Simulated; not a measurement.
# Nb2S2, PBEsol: a self-consistent calculation at fixed positions

Program: an electronic-structure code (development build), plane waves with its own PAW datasets. The system is an isolated atom, molecule or cluster in a periodic box.

## Input

Lengths are in Å, energies in eV and positions fractional. Keys for the starting density, mixing and convergence are left out.

```yaml
crystal:
  lattice:
    - [9.953603, 0.0, 0.0]
    - [0.0, 10.083527, 0.0]
    - [0.0, 0.0, 10.575468]
  atoms:
    - { symbol: Nb, position: [0.413070308, 0.577793109, 0.388780709] }
    - { symbol: S, position: [0.586929692, 0.444428581, 0.448875778] }
    - { symbol: Nb, position: [0.538787631, 0.592252016, 0.611219291] }
    - { symbol: S, position: [0.425317531, 0.407747984, 0.535004002] }
kpoints:
  mp_grid: { grid: [1, 1, 1], shift: [0.0, 0.0, 0.0] }
magnetization:
  spin_polarized: false
scf:
  occupations: { method: gaussian, width: 0.0155 }
  lower_state_search: "off"
hamiltonian:
  pseudopotentials: { kind: paw }
  xc: pbesol
basis:
  ecutwfc: 420
```

## Result

- Free energy: -10751.5015 eV per cell, -2687.8754 eV per atom (its zero depends on the PAW datasets)
- Energy extrapolated to zero smearing: -10751.4991 eV per cell
- Valence electrons: 38
- k-points at the start of the run: 1
- Spin: not polarised

Electrons near each atom are the smooth valence density's integral over a sphere (radii in Å: Nb 1.40, S 1.32). The spheres may overlap, only waves up to 11 Å⁻¹ are summed, and the values aren't ionic charges.

| Atom | Electrons |
|---|---|
| Nb 1 | 11.54 |
| S 2 | 5.92 |
| Nb 3 | 11.49 |
| S 4 | 5.90 |

Long-wave Fourier components of the smooth valence density, as its integral over the cell times exp(-iG·r), in electrons:

| h k l | d, Å | Re | Im |
|---|---|---|---|
| 0 0 1 | 10.575 | -29.7 | -0.54 |
| 0 1 0 | 10.084 | -30.8 | 7.20 |
| 1 0 0 | 9.954 | -31.8 | -2.97 |
| 0 1 1 | 7.298 | 23.5 | -3.66 |
| 0 1 -1 | 7.298 | 24.5 | -5.44 |
| 1 0 1 | 7.248 | 20.9 | 1.82 |
| 1 0 -1 | 7.248 | 28.7 | 2.57 |
| 1 1 0 | 7.084 | 26.7 | -4.14 |
| 1 -1 0 | 7.084 | 24.9 | 8.77 |
| 1 1 1 | 5.885 | -16.7 | -0.41 |
| 1 1 -1 | 5.885 | -24.7 | 5.38 |
| 1 -1 1 | 5.885 | -17.0 | -3.03 |
| 1 -1 -1 | 5.885 | -22.1 | -8.59 |
| 0 0 2 | 5.288 | 11.9 | 0.76 |

This state isn't known to be the ground state.
